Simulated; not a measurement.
# Os3Yb, r2SCAN: a self-consistent calculation at fixed positions

Program: an electronic-structure code (development build), plane waves with its own PAW datasets. The cell is a known structure type with other elements put in, at an estimated volume. It was generated, and needn't be a real material.

## Input

Lengths are in Å, energies in eV and positions fractional. Keys for the starting density, mixing and convergence are left out.

```yaml
crystal:
  lattice:
    - [3.985335, 0.0, 0.0]
    - [0.0, 3.985335, 0.0]
    - [0.0, 0.0, 3.985335]
  atoms:
    - { symbol: Os, position: [0.0, 0.5, 0.5] }
    - { symbol: Os, position: [0.5, 0.0, 0.5] }
    - { symbol: Os, position: [0.5, 0.5, 0.0] }
    - { symbol: Yb, position: [0.0, 0.0, 0.0] }
kpoints:
  mp_grid: { grid: [5, 5, 5], shift: [0.0, 0.0, 0.0] }
magnetization:
  spin_polarized: false
scf:
  occupations: { method: fermi_dirac }
  lower_state_search: standard
hamiltonian:
  pseudopotentials: { kind: paw }
  xc: r2scan
basis:
  ecutwfc: 500
```

## Result

- Free energy: -47997.0694 eV per cell, -11999.2673 eV per atom (its zero depends on the PAW datasets)
- Energy extrapolated to zero smearing: -47997.0029 eV per cell
- Valence electrons: 72
- k-points at the start of the run: 10
- Spin: not polarised

Electrons near each atom are the smooth valence density's integral over a sphere (radii in Å: Os 1.40, Yb 1.40). The spheres may overlap, only waves up to 11 Å⁻¹ are summed, and the values aren't ionic charges.

| Atom | Electrons |
|---|---|
| Os 1 | 14.95 |
| Os 2 | 14.95 |
| Os 3 | 14.95 |
| Yb 4 | 22.61 |

Long-wave Fourier components of the smooth valence density, as its integral over the cell times exp(-iG·r), in electrons:

| h k l | d, Å | Re | Im |
|---|---|---|---|
| 0 0 1 | 3.985 | 7.55 | 0.00 |
| 0 1 0 | 3.985 | 7.55 | 0.00 |
| 1 0 0 | 3.985 | 7.55 | 0.00 |
| 0 1 1 | 2.818 | 7.26 | 0.00 |
| 0 1 -1 | 2.818 | 7.26 | 0.00 |
| 1 0 1 | 2.818 | 7.26 | 0.00 |
| 1 0 -1 | 2.818 | 7.26 | 0.00 |
| 1 1 0 | 2.818 | 7.26 | 0.00 |
| 1 -1 0 | 2.818 | 7.26 | 0.00 |
| 1 1 1 | 2.301 | 32.8 | 0.00 |
| 1 1 -1 | 2.301 | 32.8 | 0.00 |
| 1 -1 1 | 2.301 | 32.8 | 0.00 |
| 1 -1 -1 | 2.301 | 32.8 | 0.00 |
| 0 0 2 | 1.993 | 26.8 | 0.00 |

This state isn't known to be the ground state.
